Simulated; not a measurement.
# Se4Pt2Rb4, a composed functional: a self-consistent calculation at fixed positions

Program: an electronic-structure code (development build), plane waves with its own PAW datasets. The cell is a slab in vacuum. It was generated, and needn't be a real material.

## Input

Lengths are in Å, energies in eV and positions fractional. Keys for the starting density, mixing and convergence are left out.

```yaml
crystal:
  lattice:
    - [6.748171, 0.0, 0.0]
    - [-1.060225, -3.555899, 0.0]
    - [0.0, 0.0, 23.478711]
  atoms:
    - { symbol: Se, position: [0.978192, 0.20701, 0.181931] }
    - { symbol: Se, position: [0.306853, 0.83351, 0.446592] }
    - { symbol: Se, position: [0.2892, 0.370722, 0.078781] }
    - { symbol: Se, position: [0.582057, 0.988042, 0.333044] }
    - { symbol: Pt, position: [0.144238, 0.788213, 0.124286] }
    - { symbol: Pt, position: [0.450958, 0.407077, 0.392195] }
    - { symbol: Rb, position: [0.76361, 0.114639, 0.048675] }
    - { symbol: Rb, position: [0.024873, 0.694639, 0.304194] }
    - { symbol: Rb, position: [0.555195, 0.497738, 0.212983] }
    - { symbol: Rb, position: [0.827888, 0.113608, 0.470176] }
kpoints:
  mp_grid: { grid: [3, 5, 1], shift: [0.0, 0.0, 0.0] }
magnetization:
  spin_polarized: false
scf:
  occupations: { method: fermi_dirac, width: 0.0764 }
  lower_state_search: "off"
hamiltonian:
  pseudopotentials: { kind: paw }
  xc:
    exchange: { pbe: { weight: 1.0, kappa: 0.872, mu: 0.2118 } }
    correlation: { pbe: { weight: 1.0, beta: 0.0471 } }
basis:
  ecutwfc: 420
```

## Result

- Free energy: -60032.5264 eV per cell, -6003.2526 eV per atom (its zero depends on the PAW datasets)
- Energy extrapolated to zero smearing: -60032.5263 eV per cell
- Valence electrons: 136
- k-points at the start of the run: 8
- Spin: not polarised

Electrons near each atom are the smooth valence density's integral over a sphere (radii in Å: Se 1.40, Pt 1.40, Rb 1.40). The spheres may overlap, only waves up to 11 Å⁻¹ are summed, and the values aren't ionic charges.

| Atom | Electrons |
|---|---|
| Se 1 | 15.14 |
| Se 2 | 15.16 |
| Se 3 | 15.34 |
| Se 4 | 15.20 |
| Pt 5 | 17.21 |
| Pt 6 | 17.14 |
| Rb 7 | 7.46 |
| Rb 8 | 7.47 |
| Rb 9 | 7.47 |
| Rb 10 | 7.45 |

Long-wave Fourier components of the smooth valence density, as the integral over the cell of the density times exp(-iG·r), in electrons:

| h k l | d, Å | Re | Im |
|---|---|---|---|
| 0 0 1 | 23.479 | -4.76 | -86.1 |
| 0 0 2 | 11.739 | 7.23 | -2.28 |
| 0 0 3 | 7.826 | -10.6 | -50.7 |
| 1 0 0 | 6.467 | -8.04 | -21.5 |
| 1 0 1 | 6.235 | 15.9 | -3.05 |
| 1 0 -1 | 6.235 | 36.4 | -8.78 |
| 0 0 4 | 5.870 | -28.2 | 5.77 |
| 1 0 2 | 5.664 | -20.0 | -51.7 |
| 1 0 -2 | 5.664 | 4.03 | 23.2 |
| 1 0 3 | 4.985 | -58.3 | 27.5 |
| 1 0 -3 | 4.985 | 1.76 | -0.25 |
| 0 0 5 | 4.696 | -4.98 | -2.43 |
| 1 0 4 | 4.346 | 12.7 | 27.1 |
| 1 0 -4 | 4.346 | 2.43 | 13.4 |

This state isn't known to be the ground state.
